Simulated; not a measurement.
# Ga4Au4Mg4, a composed functional: a self-consistent calculation at fixed positions

Program: an electronic-structure code (development build), plane waves with its own PAW datasets. The cell is a slab in vacuum. It was generated, and needn't be a real material.

## Input

Lengths are in Å, energies in eV and positions fractional. Keys for the starting density, mixing and convergence are left out.

```yaml
crystal:
  lattice:
    - [6.106761, 0.0, 0.0]
    - [0.004311, 4.319942, 0.0]
    - [0.0, 0.0, 23.54741647]
  atoms:
    - { symbol: Ga, position: [0.255138, 0.236371, 0.36657217] }
    - { symbol: Ga, position: [0.727908, 0.785291, 0.4615825] }
    - { symbol: Ga, position: [0.200438, 0.277604, 0.53594804] }
    - { symbol: Ga, position: [0.742464, 0.688179, 0.63707802] }
    - { symbol: Au, position: [0.523988, 0.771452, 0.37064117] }
    - { symbol: Au, position: [0.05687, 0.245277, 0.45546767] }
    - { symbol: Au, position: [0.49289, 0.786552, 0.5357493] }
    - { symbol: Au, position: [0.019761, 0.242948, 0.63902622] }
    - { symbol: Mg, position: [0.749828, 0.158538, 0.36097378] }
    - { symbol: Mg, position: [0.286474, 0.750313, 0.45783328] }
    - { symbol: Mg, position: [0.710802, 0.249344, 0.53959136] }
    - { symbol: Mg, position: [0.264016, 0.737128, 0.6344449] }
kpoints:
  mp_grid: { grid: [3, 4, 1], shift: [0.5, 0.0, 0.0] }
magnetization:
  spin_polarized: false
scf:
  occupations: { method: fermi_dirac }
  lower_state_search: "off"
hamiltonian:
  pseudopotentials: { kind: paw }
  xc: { exchange: { rpbe: 0.47, b88: 0.53 }, correlation: pbe }
efield:
  axis: 3
  dipole_correction: true
basis:
  ecutwfc: 420
```

## Result

- Free energy: -75577.1405 eV per cell, -6298.0950 eV per atom (its zero depends on the PAW datasets)
- Energy extrapolated to zero smearing: -75577.0599 eV per cell
- Valence electrons: 168
- k-points at the start of the run: 7
- Spin: not polarised

Electrons near each atom are the smooth valence density's integral over a sphere (radii in Å: Ga 1.40, Au 1.40, Mg 1.40). The spheres may overlap, only waves up to 11 Å⁻¹ are summed, and the values aren't ionic charges.

| Atom | Electrons |
|---|---|
| Ga 1 | 12.02 |
| Ga 2 | 12.37 |
| Ga 3 | 12.62 |
| Ga 4 | 11.82 |
| Au 5 | 18.12 |
| Au 6 | 18.32 |
| Au 7 | 18.30 |
| Au 8 | 17.91 |
| Mg 9 | 9.28 |
| Mg 10 | 9.67 |
| Mg 11 | 9.18 |
| Mg 12 | 8.98 |

Long-wave Fourier components of the smooth valence density, as its integral over the cell times exp(-iG·r), in electrons:

| h k l | d, Å | Re | Im |
|---|---|---|---|
| 0 0 1 | 23.547 | -136 | -0.58 |
| 0 0 2 | 11.774 | 61.2 | 2.66 |
| 0 0 3 | 7.849 | 7.04 | -5.54 |
| 1 0 0 | 6.107 | -4.95 | -5.80 |
| 1 0 1 | 5.911 | 3.83 | 23.1 |
| 1 0 -1 | 5.911 | 6.56 | -11.2 |
| 0 0 4 | 5.887 | -30.9 | 6.67 |
| 1 0 2 | 5.421 | -3.21 | -24.1 |
| 1 0 -2 | 5.421 | -7.36 | 12.3 |
| 1 0 3 | 4.820 | 2.21 | 4.50 |
| 1 0 -3 | 4.820 | 6.00 | 5.23 |
| 0 0 5 | 4.710 | 8.59 | -4.13 |
| 0 1 0 | 4.320 | 7.72 | -0.04 |
| 0 1 1 | 4.249 | -9.15 | -9.44 |

This state isn't known to be the ground state.
